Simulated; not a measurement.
# P2CaPb2, B3LYP5: a self-consistent calculation at fixed positions

Program: an electronic-structure code (development build), plane waves with its own PAW datasets. The cell is a known structure type with other elements put in, then strained and with its atoms displaced. It was generated, and needn't be a real material.

## Input

Lengths are in Å, energies in eV and positions fractional. Keys for the starting density, mixing and convergence are left out.

```yaml
crystal:
  lattice:
    - [4.472128, -0.031145, 0.013838]
    - [-2.263037, 3.792506, 0.030761]
    - [0.023307, 0.073282, 7.512093]
  atoms:
    - { symbol: P, position: [0.343599, 0.640056, 0.285493] }
    - { symbol: P, position: [0.663229, 0.320402, 0.727312] }
    - { symbol: Ca, position: [0.033651, 0.037887, 0.008168] }
    - { symbol: Pb, position: [0.308331, 0.651649, 0.608334] }
    - { symbol: Pb, position: [0.677836, 0.320754, 0.331071] }
kpoints:
  mp_grid: { grid: [3, 3, 2], shift: [0, 0, 0] }
magnetization:
  spin_polarized: false
scf:
  occupations: { method: fermi_dirac }
hamiltonian:
  pseudopotentials: { kind: paw }
  xc: b3lyp5
basis:
  ecutwfc: 420
```

## Result

The hybrid ran on the mesh above. Its free energy and density were then corrected to a 5×5×3 mesh, by adding the change that a BLYP run showed between the two meshes.

- Free energy: -27160.8804 eV per cell, -5432.1761 eV per atom (its zero depends on the PAW datasets)
- Valence electrons: 48
- k-points at the start of the run: 10
- Spin: not polarised

Electrons near each atom are the smooth valence density's integral over a sphere (radii in Å: P 1.39, Ca 1.40, Pb 1.40). The spheres may overlap, only waves up to 11 Å⁻¹ are summed, and the values aren't ionic charges.

| Atom | Electrons |
|---|---|
| P 1 | 4.81 |
| P 2 | 4.48 |
| Ca 3 | 8.31 |
| Pb 4 | 12.25 |
| Pb 5 | 12.28 |

Long-wave Fourier components of the smooth valence density, as its integral over the cell times exp(-iG·r), in electrons:

| h k l | d, Å | Re | Im |
|---|---|---|---|
| 0 0 1 | 7.511 | -8.50 | -3.38 |
| 1 -1 0 | 3.872 | -6.72 | 0.96 |
| 1 0 0 | 3.824 | -3.95 | -1.57 |
| 0 1 0 | 3.776 | -5.83 | -2.80 |
| 0 0 2 | 3.755 | -1.49 | -1.46 |
| 1 -1 -1 | 3.448 | 18.8 | -3.11 |
| 1 -1 1 | 3.435 | 6.61 | -1.60 |
| 1 0 1 | 3.429 | 18.3 | 2.43 |
| 0 1 1 | 3.401 | 4.73 | -2.94 |
| 1 0 -1 | 3.387 | 2.89 | 0.23 |
| 0 1 -1 | 3.347 | 19.0 | -3.43 |
| 1 -1 -2 | 2.702 | -1.48 | 4.29 |
| 1 0 2 | 2.700 | -3.16 | -6.33 |
| 1 -1 2 | 2.690 | 16.5 | 3.45 |

This state isn't known to be the ground state.
